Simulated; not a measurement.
# O4Ta4N4, a composed functional: a self-consistent calculation at fixed positions

Program: an electronic-structure code (development build), plane waves with its own PAW datasets. The cell matches entry 1528855 of the Crystallography Open Database, at 1.040 times its volume per atom.

## Input

Lengths are in Å, energies in eV and positions fractional. Keys for the starting density, mixing and convergence are left out.

```yaml
crystal:
  lattice:
    - [6.57764466, 1.97078111, 0.0]
    - [6.57764466, -1.97078111, 0.0]
    - [2.03883584, 0.0, -6.50074626]
  atoms:
    - { symbol: O, position: [0.1347, 0.1347, 0.7891] }
    - { symbol: O, position: [0.8653, 0.8653, 0.2109] }
    - { symbol: O, position: [0.3586, 0.3586, 0.5069] }
    - { symbol: O, position: [0.6414, 0.6414, 0.4931] }
    - { symbol: Ta, position: [0.6024, 0.6024, 0.7937] }
    - { symbol: Ta, position: [0.3976, 0.3976, 0.2063] }
    - { symbol: Ta, position: [0.311, 0.311, 0.8058] }
    - { symbol: Ta, position: [0.689, 0.689, 0.1942] }
    - { symbol: "N", position: [0.7586, 0.7586, 0.8525] }
    - { symbol: "N", position: [0.2414, 0.2414, 0.1475] }
    - { symbol: "N", position: [0.4458, 0.4458, 0.8628] }
    - { symbol: "N", position: [0.5542, 0.5542, 0.1372] }
kpoints:
  mp_grid: { grid: [5, 5, 3], shift: [0.5, 0.5, 0.0] }
magnetization:
  spin_polarized: false
scf:
  occupations: { method: fermi_dirac }
  lower_state_search: "off"
hamiltonian:
  pseudopotentials: { kind: paw }
  xc: { exchange: { b88: 0.17, rpbe: 0.83 }, correlation: lda }
basis:
  ecutwfc: 420
```

## Result

- Free energy: -44024.9666 eV per cell, -3668.7472 eV per atom (its zero depends on the PAW datasets)
- Energy extrapolated to zero smearing: -44024.9666 eV per cell
- Valence electrons: 96
- k-points at the start of the run: 24
- Spin: not polarised

Electrons near each atom are the smooth valence density's integral over a sphere (radii in Å: O 0.95, Ta 1.40, N 1.02). The spheres may overlap, only waves up to 11 Å⁻¹ are summed, and the values aren't ionic charges.

| Atom | Electrons |
|---|---|
| O 1 | 5.82 |
| O 2 | 5.82 |
| O 3 | 5.80 |
| O 4 | 5.80 |
| Ta 5 | 11.58 |
| Ta 6 | 11.58 |
| Ta 7 | 11.61 |
| Ta 8 | 11.61 |
| N 9 | 5.12 |
| N 10 | 5.12 |
| N 11 | 5.15 |
| N 12 | 5.15 |

Long-wave Fourier components of the smooth valence density, as its integral over the cell times exp(-iG·r), in electrons:

| h k l | d, Å | Re | Im |
|---|---|---|---|
| 0 0 1 | 6.501 | 16.4 | 0.00 |
| 1 1 0 | 6.276 | -15.1 | 0.00 |
| 1 1 1 | 5.393 | 8.12 | 0.00 |
| 1 1 -1 | 3.962 | -11.0 | 0.00 |
| 0 1 0 | 3.760 | -25.6 | 0.00 |
| 1 0 0 | 3.760 | -25.6 | 0.00 |
| 0 1 1 | 3.389 | 5.59 | 0.00 |
| 1 0 1 | 3.389 | 5.59 | 0.00 |
| 1 1 2 | 3.320 | 5.17 | 0.00 |
| 0 0 2 | 3.250 | -24.5 | 0.00 |
| 2 2 1 | 3.230 | 22.7 | 0.00 |
| 2 2 0 | 3.138 | -19.7 | 0.00 |
| 0 1 -1 | 3.136 | -8.61 | 0.00 |
| 1 0 -1 | 3.136 | -8.61 | 0.00 |

This state isn't known to be the ground state.
